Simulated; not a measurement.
# K2SeIBr5, PBE with spin-orbit coupling: a self-consistent calculation at fixed positions

Program: an electronic-structure code (development build), plane waves with its own PAW datasets. The cell is a crystal's, with a point defect. It was generated, and needn't be a real material.

## Input

Lengths are in Å, energies in eV and positions fractional. Keys for the starting density, mixing and convergence are left out.

```yaml
crystal:
  lattice:
    - [-0.028839, 5.216785, 5.306237]
    - [5.259354, 0.002104, 5.275294]
    - [5.267418, 5.193906, -0.00596]
  atoms:
    - { symbol: K, position: [0.260958, 0.257171, 0.235161] }
    - { symbol: K, position: [0.792331, 0.746825, 0.727584] }
    - { symbol: Se, position: [0.055074, 0.940481, 0.989962] }
    - { symbol: I, position: [0.77008, 0.20984, 0.25945] }
    - { symbol: Br, position: [0.241888, 0.753921, 0.236184] }
    - { symbol: Br, position: [0.282696, 0.800664, 0.692925] }
    - { symbol: Br, position: [0.751611, 0.20661, 0.765664] }
    - { symbol: Br, position: [0.203259, 0.240936, 0.733739] }
    - { symbol: Br, position: [0.751666, 0.782241, 0.235198] }
kpoints:
  mp_grid: { grid: [3, 3, 3], shift: [0.0, 0.5, 0.0] }
magnetization:
  noncollinear: true
  spin_orbit: true
scf:
  occupations: { method: fermi_dirac }
hamiltonian:
  pseudopotentials: { kind: paw_fr }
  xc: pbe
basis:
  ecutwfc: 420
```

## Result

- Free energy: -29984.4390 eV per cell, -3331.6043 eV per atom (its zero depends on the PAW datasets)
- Energy extrapolated to zero smearing: -29984.4377 eV per cell
- Valence electrons: 86
- k-points at the start of the run: 14
- Spin: spinor wavefunctions, with every site's spin moment under 0.01 μB

Electrons near each atom are the smooth valence density's integral over a sphere (radii in Å: K 1.40, Se 1.40, I 1.40, Br 1.40). The spheres may overlap, only waves up to 11 Å⁻¹ are summed, and the values aren't ionic charges.

| Atom | Electrons |
|---|---|
| K 1 | 7.79 |
| K 2 | 7.80 |
| Se 3 | 15.09 |
| I 4 | 15.10 |
| Br 5 | 6.16 |
| Br 6 | 6.11 |
| Br 7 | 6.05 |
| Br 8 | 6.11 |
| Br 9 | 6.09 |

Long-wave Fourier components of the smooth valence density, as its integral over the cell times exp(-iG·r), in electrons:

| h k l | d, Å | Re | Im |
|---|---|---|---|
| 1 0 0 | 6.103 | 17.5 | 4.61 |
| 0 0 1 | 6.068 | 11.9 | -8.47 |
| 1 1 1 | 6.059 | 18.2 | -7.19 |
| 0 1 0 | 6.056 | 21.3 | -3.89 |
| 1 1 0 | 5.294 | 18.6 | 2.89 |
| 0 1 1 | 5.278 | 0.16 | 2.89 |
| 1 0 1 | 5.204 | 17.6 | -2.59 |
| 1 0 -1 | 3.751 | 6.96 | -5.27 |
| 1 2 1 | 3.724 | 7.99 | 3.89 |
| 2 1 1 | 3.720 | 23.8 | -11.3 |
| 1 -1 0 | 3.713 | 5.63 | -3.29 |
| 0 1 -1 | 3.702 | 22.1 | 3.64 |
| 1 1 2 | 3.698 | 7.22 | 2.47 |
| 2 1 0 | 3.198 | 3.62 | 4.68 |

This state isn't known to be the ground state.
